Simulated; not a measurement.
# HO6Er4, revPBE: a self-consistent calculation at fixed positions

Program: an electronic-structure code (development build), plane waves with its own PAW datasets. The system is an isolated atom, molecule or cluster in a periodic box.

## Input

Lengths are in Å, energies in eV and positions fractional. Keys for the starting density, mixing and convergence are left out.

```yaml
crystal:
  lattice:
    - [14.572461, 0.0, 0.0]
    - [0.0, 14.14314, 0.0]
    - [0.0, 0.0, 13.884867]
  atoms:
    - { symbol: H, position: [0.534105435, 0.572579681, 0.551948462] }
    - { symbol: O, position: [0.46251, 0.559065551, 0.531995224] }
    - { symbol: Er, position: [0.432286085, 0.644718648, 0.38756188] }
    - { symbol: Er, position: [0.438783158, 0.413697603, 0.46291374] }
    - { symbol: O, position: [0.599339071, 0.424542221, 0.497115378] }
    - { symbol: Er, position: [0.674160325, 0.518241904, 0.375316499] }
    - { symbol: O, position: [0.46914968, 0.335730659, 0.61171555] }
    - { symbol: O, position: [0.592237611, 0.664269341, 0.410621128] }
    - { symbol: O, position: [0.512896502, 0.508268254, 0.341975617] }
    - { symbol: Er, position: [0.347438818, 0.606483544, 0.658024383] }
    - { symbol: O, position: [0.325839675, 0.521676632, 0.401778989] }
kpoints:
  mp_grid: { grid: [1, 1, 1], shift: [0.0, 0.0, 0.0] }
magnetization:
  spin_polarized: false
scf:
  occupations: { method: fermi_dirac }
  lower_state_search: "off"
hamiltonian:
  pseudopotentials: { kind: paw }
  xc: revpbe
total_charge: -1
basis:
  ecutwfc: 420
```

## Result

- Free energy: -51804.5746 eV per cell, -4709.5068 eV per atom (its zero depends on the PAW datasets)
- Energy extrapolated to zero smearing: -51803.2958 eV per cell
- Valence electrons: 126
- k-points at the start of the run: 1
- Spin: not polarised

Electrons near each atom are the smooth valence density's integral over a sphere (radii in Å: H 0.66, O 0.95, Er 1.40). The spheres may overlap, only waves up to 11 Å⁻¹ are summed, and the values aren't ionic charges.

| Atom | Electrons |
|---|---|
| H 1 | 0.77 |
| O 2 | 5.73 |
| Er 3 | 19.97 |
| Er 4 | 19.92 |
| O 5 | 5.42 |
| Er 6 | 19.92 |
| O 7 | 5.32 |
| O 8 | 5.45 |
| O 9 | 5.51 |
| Er 10 | 19.86 |
| O 11 | 5.47 |

Long-wave Fourier components of the smooth valence density, as its integral over the cell times exp(-iG·r), in electrons:

| h k l | d, Å | Re | Im |
|---|---|---|---|
| 1 0 0 | 14.572 | -93.4 | -15.8 |
| 0 1 0 | 14.143 | -99.8 | 22.4 |
| 0 0 1 | 13.885 | -95.0 | -22.1 |
| 1 1 0 | 10.149 | 82.3 | -4.59 |
| 1 -1 0 | 10.149 | 62.2 | 22.5 |
| 1 0 1 | 10.052 | 92.4 | 27.5 |
| 1 0 -1 | 10.052 | 52.5 | -7.37 |
| 0 1 1 | 9.908 | 80.9 | 8.44 |
| 0 1 -1 | 9.908 | 69.9 | -32.0 |
| 1 1 1 | 8.194 | -85.9 | -6.43 |
| 1 1 -1 | 8.194 | -36.2 | 8.35 |
| 1 -1 1 | 8.194 | -61.1 | -34.8 |
| 1 -1 -1 | 8.194 | -41.6 | 9.59 |
| 2 0 0 | 7.286 | 27.3 | 28.1 |

This state isn't known to be the ground state.
